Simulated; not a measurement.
# Pa4, r2SCAN: a self-consistent calculation at fixed positions

Program: an electronic-structure code (development build), plane waves with its own PAW datasets. The cell is a known structure type with other elements put in, at an estimated volume. It was generated, and needn't be a real material.

## Input

Lengths are in Å, energies in eV and positions fractional. Keys for the starting density, mixing and convergence are left out.

```yaml
crystal:
  lattice:
    - [1.650276, 2.85836, 0.0]
    - [-1.650276, 2.85836, 0.0]
    - [0.0, 0.0, 10.688318]
  atoms:
    - { symbol: Pa, position: [0.0, 0.0, 0.0] }
    - { symbol: Pa, position: [0.0, 0.0, 0.5] }
    - { symbol: Pa, position: [0.33333, 0.33334, 0.75] }
    - { symbol: Pa, position: [0.66666, 0.66667, 0.25] }
kpoints:
  mp_grid: { grid: [6, 6, 2], shift: [0.0, 0.0, 0.0] }
magnetization:
  spin_polarized: false
scf:
  occupations: { method: fermi_dirac }
  lower_state_search: "off"
hamiltonian:
  pseudopotentials: { kind: paw }
  xc: r2scan
basis:
  ecutwfc: 500
```

## Result

- Free energy: -54630.0883 eV per cell, -13657.5221 eV per atom (its zero depends on the PAW datasets)
- Energy extrapolated to zero smearing: -54629.9517 eV per cell
- Valence electrons: 52
- k-points at the start of the run: 14
- Spin: not polarised

Electrons near each atom are the smooth valence density's integral over a sphere (radii in Å: Pa 1.40). The spheres may overlap, only waves up to 11 Å⁻¹ are summed, and the values aren't ionic charges.

| Atom | Electrons |
|---|---|
| Pa 1 | 9.96 |
| Pa 2 | 9.96 |
| Pa 3 | 9.96 |
| Pa 4 | 9.96 |

Long-wave Fourier components of the smooth valence density, as its integral over the cell times exp(-iG·r), in electrons:

| h k l | d, Å | Re | Im |
|---|---|---|---|
| 1 1 0 | 2.858 | 4.25 | 0.00 |
| 0 1 0 | 2.858 | 4.25 | 0.00 |
| 1 0 0 | 2.858 | 4.25 | 0.00 |
| 1 1 1 | 2.761 | -6.80 | 0.00 |
| 1 1 -1 | 2.761 | 6.80 | 0.00 |
| 0 1 1 | 2.761 | 6.80 | 0.00 |
| 0 1 -1 | 2.761 | -6.80 | 0.00 |
| 1 0 1 | 2.761 | 6.80 | 0.00 |
| 1 0 -1 | 2.761 | -6.80 | 0.00 |
| 0 0 4 | 2.672 | 14.5 | 0.00 |
| 1 1 2 | 2.521 | 9.47 | 0.00 |
| 1 1 -2 | 2.521 | 9.47 | 0.00 |
| 0 1 2 | 2.521 | 9.47 | 0.00 |
| 0 1 -2 | 2.521 | 9.47 | 0.00 |

This state isn't known to be the ground state.
